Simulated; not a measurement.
# La12S12O12, r2SCAN: a self-consistent calculation at fixed positions

Program: an electronic-structure code (development build), plane waves with its own PAW datasets. The cell is a slab in vacuum. It was generated, and needn't be a real material.

## Input

Lengths are in Å, energies in eV and positions fractional. Keys for the starting density, mixing and convergence are left out.

```yaml
crystal:
  lattice:
    - [7.40303, 0.0, 0.0]
    - [-0.229383, 6.067437, 0.0]
    - [0.0, 0.0, 26.597369]
  atoms:
    - { symbol: La, position: [0.607412, 0.000699, 0.054303] }
    - { symbol: La, position: [0.339543, 0.033537, 0.262116] }
    - { symbol: La, position: [0.031749, 0.052123, 0.473304] }
    - { symbol: La, position: [0.286826, 0.524874, 0.025375] }
    - { symbol: La, position: [0.016145, 0.522666, 0.223438] }
    - { symbol: La, position: [0.780366, 0.532945, 0.43131] }
    - { symbol: La, position: [0.162145, 0.005785, 0.120094] }
    - { symbol: La, position: [0.90401, 0.011578, 0.330857] }
    - { symbol: La, position: [0.612702, 0.077236, 0.5309] }
    - { symbol: La, position: [0.451135, 0.533534, 0.160292] }
    - { symbol: La, position: [0.201925, 0.535355, 0.366086] }
    - { symbol: La, position: [0.933999, 0.544798, 0.564186] }
    - { symbol: S, position: [0.908271, 0.629934, 0.059733] }
    - { symbol: S, position: [0.632866, 0.643808, 0.265817] }
    - { symbol: S, position: [0.385906, 0.698622, 0.473713] }
    - { symbol: S, position: [0.973391, 0.121211, 0.012462] }
    - { symbol: S, position: [0.731249, 0.144595, 0.221508] }
    - { symbol: S, position: [0.438449, 0.174357, 0.427518] }
    - { symbol: S, position: [0.865479, 0.364262, 0.113726] }
    - { symbol: S, position: [0.571557, 0.447977, 0.324866] }
    - { symbol: S, position: [0.302364, 0.429228, 0.521789] }
    - { symbol: S, position: [0.796462, 0.886211, 0.16638] }
    - { symbol: S, position: [0.511822, 0.899705, 0.372255] }
    - { symbol: S, position: [0.222159, 0.926748, 0.579398] }
    - { symbol: O, position: [0.386728, 0.765103, 0.086002] }
    - { symbol: O, position: [0.132284, 0.779868, 0.290561] }
    - { symbol: O, position: [0.836872, 0.786658, 0.497739] }
    - { symbol: O, position: [0.237193, 0.292335, 0.196283] }
    - { symbol: O, position: [0.97976, 0.3092, 0.401177] }
    - { symbol: O, position: [0.724363, 0.317786, 0.604416] }
    - { symbol: O, position: [0.385118, 0.254044, 0.093747] }
    - { symbol: O, position: [0.118055, 0.27003, 0.29354] }
    - { symbol: O, position: [0.849793, 0.3031, 0.505282] }
    - { symbol: O, position: [0.244408, 0.766046, 0.186014] }
    - { symbol: O, position: [0.985623, 0.807215, 0.395144] }
    - { symbol: O, position: [0.667095, 0.793403, 0.608139] }
kpoints:
  mp_grid: { grid: [3, 3, 1], shift: [0.0, 0.5, 0.0] }
magnetization:
  spin_polarized: false
scf:
  occupations: { method: fermi_dirac }
  lower_state_search: "off"
hamiltonian:
  pseudopotentials: { kind: paw }
  xc: r2scan
basis:
  ecutwfc: 500
```

## Result

- Free energy: -92923.4648 eV per cell, -2581.2074 eV per atom (its zero depends on the PAW datasets)
- Energy extrapolated to zero smearing: -92923.2086 eV per cell
- Valence electrons: 276
- k-points at the start of the run: 5
- Spin: not polarised

Electrons near each atom are the smooth valence density's integral over a sphere (radii in Å: La 1.40, S 1.32, O 0.95). The spheres may overlap, only waves up to 11 Å⁻¹ are summed, and the values aren't ionic charges.

| Atom | Electrons |
|---|---|
| La 1 | 8.13 |
| La 2 | 8.19 |
| La 3 | 8.30 |
| La 4 | 8.13 |
| La 5 | 8.18 |
| La 6 | 8.29 |
| La 7 | 8.20 |
| La 8 | 8.22 |
| La 9 | 8.12 |
| La 10 | 8.26 |
| La 11 | 8.16 |
| La 12 | 8.25 |
| S 13 | 5.29 |
| S 14 | 5.53 |
| S 15 | 5.31 |
| S 16 | 5.17 |
| S 17 | 5.32 |
| S 18 | 5.23 |
| S 19 | 5.33 |
| S 20 | 5.51 |
| S 21 | 5.30 |
| S 22 | 5.31 |
| S 23 | 5.26 |
| S 24 | 5.05 |
| O 25 | 5.76 |
| O 26 | 5.70 |
| O 27 | 5.74 |
| O 28 | 5.71 |
| O 29 | 5.75 |
| O 30 | 5.45 |
| O 31 | 5.68 |
| O 32 | 5.68 |
| O 33 | 5.82 |
| O 34 | 5.74 |
| O 35 | 5.74 |
| O 36 | 5.29 |

Long-wave Fourier components of the smooth valence density, as its integral over the cell times exp(-iG·r), in electrons:

| h k l | d, Å | Re | Im |
|---|---|---|---|
| 0 0 1 | 26.597 | -47.6 | -122 |
| 0 0 2 | 13.299 | 35.2 | -31.7 |
| 0 0 3 | 8.866 | -19.5 | -10.2 |
| 1 0 0 | 7.398 | 18.7 | -5.53 |
| 1 0 1 | 7.127 | -41.9 | -35.9 |
| 1 0 -1 | 7.127 | 6.75 | -16.4 |
| 0 0 4 | 6.649 | 4.03 | -29.0 |
| 1 0 2 | 6.465 | 2.38 | 35.8 |
| 1 0 -2 | 6.465 | 3.12 | 2.05 |
| 0 1 0 | 6.067 | -1.07 | 2.63 |
| 0 1 1 | 5.915 | 4.01 | 0.91 |
| 0 1 -1 | 5.915 | 0.34 | -0.77 |
| 1 0 3 | 5.680 | -3.78 | 0.62 |
| 1 0 -3 | 5.680 | 6.85 | -3.84 |

This state isn't known to be the ground state.
